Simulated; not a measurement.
# Pt3P9, PBE: a self-consistent calculation at fixed positions

Program: an electronic-structure code (development build), plane waves with its own PAW datasets. The cell is a known structure type with other elements put in, at an estimated volume. It was generated, and needn't be a real material.

## Input

Lengths are in Å, energies in eV and positions fractional. Keys for the starting density, mixing and convergence are left out.

```yaml
crystal:
  lattice:
    - [2.807552, 4.862819, 0.0]
    - [-2.807552, 4.862819, 0.0]
    - [0.0, 0.0, 7.835833]
  atoms:
    - { symbol: Pt, position: [0.0, 0.0, 0.0] }
    - { symbol: Pt, position: [0.3333, 0.3334, 0.667] }
    - { symbol: Pt, position: [0.6667, 0.6666, 0.333] }
    - { symbol: P, position: [0.667, 0.0, 0.5] }
    - { symbol: P, position: [0.333, 0.667, 0.5] }
    - { symbol: P, position: [0.0, 0.333, 0.5] }
    - { symbol: P, position: [0.167, 0.666, 0.167] }
    - { symbol: P, position: [0.167, 0.167, 0.167] }
    - { symbol: P, position: [0.666, 0.167, 0.167] }
    - { symbol: P, position: [0.833, 0.334, 0.833] }
    - { symbol: P, position: [0.334, 0.833, 0.833] }
    - { symbol: P, position: [0.833, 0.833, 0.833] }
kpoints:
  mp_grid: { grid: [4, 4, 3], shift: [0.0, 0.0, 0.0] }
magnetization:
  spin_polarized: false
scf:
  occupations: { method: methfessel_paxton, width: 0.1674 }
  lower_state_search: "off"
hamiltonian:
  pseudopotentials: { kind: paw }
  xc: pbe
total_charge: -2
basis:
  ecutwfc: 420
```

## Result

- Free energy: -44336.8706 eV per cell, -3694.7392 eV per atom (its zero depends on the PAW datasets)
- Energy extrapolated to zero smearing: -44336.8663 eV per cell
- Valence electrons: 101
- k-points at the start of the run: 17
- Spin: not polarised

Electrons near each atom are the smooth valence density's integral over a sphere (radii in Å: Pt 1.40, P 1.39). The spheres may overlap, only waves up to 11 Å⁻¹ are summed, and the values aren't ionic charges.

| Atom | Electrons |
|---|---|
| Pt 1 | 18.98 |
| Pt 2 | 17.29 |
| Pt 3 | 17.29 |
| P 4 | 4.72 |
| P 5 | 4.72 |
| P 6 | 4.72 |
| P 7 | 4.91 |
| P 8 | 4.91 |
| P 9 | 4.91 |
| P 10 | 4.91 |
| P 11 | 4.91 |
| P 12 | 4.91 |

Long-wave Fourier components of the smooth valence density, as its integral over the cell times exp(-iG·r), in electrons:

| h k l | d, Å | Re | Im |
|---|---|---|---|
| 0 0 1 | 7.836 | -0.08 | 0.00 |
| 0 1 0 | 4.863 | 3.25 | 0.00 |
| 1 1 0 | 4.863 | 3.27 | 0.00 |
| 1 0 0 | 4.863 | 3.27 | 0.00 |
| 0 1 1 | 4.132 | 37.6 | 0.00 |
| 0 1 -1 | 4.132 | 5.54 | 0.00 |
| 1 0 1 | 4.132 | 37.6 | 0.00 |
| 1 0 -1 | 4.132 | 5.53 | 0.00 |
| 1 1 1 | 4.132 | 5.53 | 0.00 |
| 1 1 -1 | 4.132 | 37.6 | 0.00 |
| 0 0 2 | 3.918 | -0.18 | 0.00 |
| 0 1 2 | 3.051 | -3.67 | 0.00 |
| 0 1 -2 | 3.051 | 34.9 | 0.00 |
| 1 0 2 | 3.051 | -3.68 | 0.00 |

This state isn't known to be the ground state.
